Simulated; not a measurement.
# Co2PrSi2, ωPBEh: a self-consistent calculation at fixed positions

Program: an electronic-structure code (development build), plane waves with its own PAW datasets. The cell is a known structure type with other elements put in, at an estimated volume. It was generated, and needn't be a real material.

## Input

Lengths are in Å, energies in eV and positions fractional. Keys for the starting density, mixing and convergence are left out.

```yaml
crystal:
  lattice:
    - [0.0, 3.993232, 0.0]
    - [3.993232, 0.0, 0.0]
    - [1.996616, 1.996616, -4.764674]
  atoms:
    - { symbol: Co, position: [0.75, 0.25, 0.5] }
    - { symbol: Co, position: [0.25, 0.75, 0.5] }
    - { symbol: Pr, position: [0.0, 0.0, 0.0] }
    - { symbol: Si, position: [0.371, 0.371, 0.258] }
    - { symbol: Si, position: [0.629, 0.629, 0.742] }
kpoints:
  mp_grid: { grid: [3, 3, 2], shift: [0, 0, 0] }
magnetization:
  spin_polarized: false
scf:
  occupations: { method: fermi_dirac }
hamiltonian:
  pseudopotentials: { kind: paw }
  xc: wpbeh
basis:
  ecutwfc: 420
```

## Result

The hybrid ran on the mesh above. Its free energy and density were then corrected to a 5×5×4 mesh, by adding the change that a PBE run showed between the two meshes.

- Free energy: -18457.0374 eV per cell, -3691.4075 eV per atom (its zero depends on the PAW datasets)
- Valence electrons: 55
- Spin: not polarised

Electrons near each atom are the smooth valence density's integral over a sphere (radii in Å: Co 1.39, Pr 1.40, Si 1.40). The spheres may overlap, only waves up to 11 Å⁻¹ are summed, and the values aren't ionic charges.

| Atom | Electrons |
|---|---|
| Co 1 | 17.05 |
| Co 2 | 17.05 |
| Pr 3 | 10.45 |
| Si 4 | 3.77 |
| Si 5 | 3.77 |

Long-wave Fourier components of the smooth valence density, as its integral over the cell times exp(-iG·r), in electrons:

| h k l | d, Å | Re | Im |
|---|---|---|---|
| 0 0 1 | 4.765 | -21.2 | 0.00 |
| 0 1 0 | 3.683 | 4.80 | 0.00 |
| 0 1 1 | 3.683 | 4.80 | 0.00 |
| 1 0 0 | 3.683 | 4.80 | 0.00 |
| 1 0 1 | 3.683 | 4.80 | 0.00 |
| 1 1 1 | 2.824 | -17.8 | 0.00 |
| 1 -1 0 | 2.824 | -17.8 | 0.00 |
| 0 1 2 | 2.486 | 4.83 | 0.00 |
| 0 1 -1 | 2.486 | 4.84 | 0.00 |
| 1 0 2 | 2.486 | 4.81 | 0.00 |
| 1 0 -1 | 2.486 | 4.81 | 0.00 |
| 1 1 0 | 2.429 | 26.0 | 0.00 |
| 1 1 2 | 2.429 | 26.0 | 0.00 |
| 1 -1 1 | 2.429 | 26.0 | 0.00 |

A later search on this cell and these settings reached a state 61 meV per atom lower, so the state above isn't the ground state.
